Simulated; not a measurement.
# H4Cr2, a composed functional: a self-consistent calculation at fixed positions

Program: an electronic-structure code (development build), plane waves with its own PAW datasets. The cell is strained, with displaced atoms. It was generated, and needn't be a real material.

## Input

Lengths are in Å, energies in eV and positions fractional. Keys for the starting density, mixing and convergence are left out.

```yaml
crystal:
  lattice:
    - [-1.942503, 0.003951, 1.938465]
    - [1.945665, 0.004975, 1.941627]
    - [0.001024, 3.913356, 0.008925]
  atoms:
    - { symbol: H, position: [0.994625, 0.514585, 0.26827] }
    - { symbol: H, position: [0.470396, 0.057575, 0.734437] }
    - { symbol: H, position: [0.969351, 0.50398, 0.761144] }
    - { symbol: H, position: [0.476884, 0.033283, 0.210205] }
    - { symbol: Cr, position: [0.972424, 0.002666, 0.981523] }
    - { symbol: Cr, position: [0.477432, 0.514936, 0.482811] }
kpoints:
  mp_grid: { grid: [7, 7, 5], shift: [0.0, 0.0, 0.5] }
magnetization:
  spin_polarized: false
scf:
  occupations: { method: cold, width: 0.1592 }
  lower_state_search: "off"
hamiltonian:
  pseudopotentials: { kind: paw }
  xc: { exchange: pbe, correlation: pbe }
basis:
  ecutwfc: 420
```

## Result

- Free energy: -6817.8204 eV per cell, -1136.3034 eV per atom (its zero depends on the PAW datasets)
- Energy extrapolated to zero smearing: -6817.8215 eV per cell
- Valence electrons: 32
- k-points at the start of the run: 123
- Spin: not polarised

Electrons near each atom are the smooth valence density's integral over a sphere (radii in Å: H 0.66, Cr 1.40). The spheres may overlap, only waves up to 11 Å⁻¹ are summed, and the values aren't ionic charges.

| Atom | Electrons |
|---|---|
| H 1 | 0.86 |
| H 2 | 0.86 |
| H 3 | 0.86 |
| H 4 | 0.85 |
| Cr 5 | 14.63 |
| Cr 6 | 14.57 |

Long-wave Fourier components of the smooth valence density, as the integral over the cell of the density times exp(-iG·r), in electrons:

| h k l | d, Å | Re | Im |
|---|---|---|---|
| 0 0 1 | 3.913 | 0.07 | 0.11 |
| 0 1 0 | 2.749 | -0.01 | 0.40 |
| 1 0 0 | 2.744 | -0.03 | 0.21 |
| 0 1 1 | 2.253 | 15.1 | 0.83 |
| 1 0 1 | 2.250 | 14.2 | 3.95 |
| 0 1 -1 | 2.245 | 14.6 | -2.47 |
| 1 0 -1 | 2.244 | 14.8 | 0.69 |
| 0 0 2 | 1.957 | 10.9 | 2.74 |
| 1 -1 0 | 1.944 | 10.9 | 2.17 |
| 1 1 0 | 1.940 | 11.0 | 1.37 |
| 1 -1 -1 | 1.741 | -0.12 | -0.34 |
| 1 1 1 | 1.741 | -0.13 | 0.62 |
| 1 -1 1 | 1.741 | 0.14 | -0.18 |
| 1 1 -1 | 1.735 | -0.08 | 0.54 |

This state isn't known to be the ground state. Spin polarisation was switched off, and a magnetic state may lie much lower.
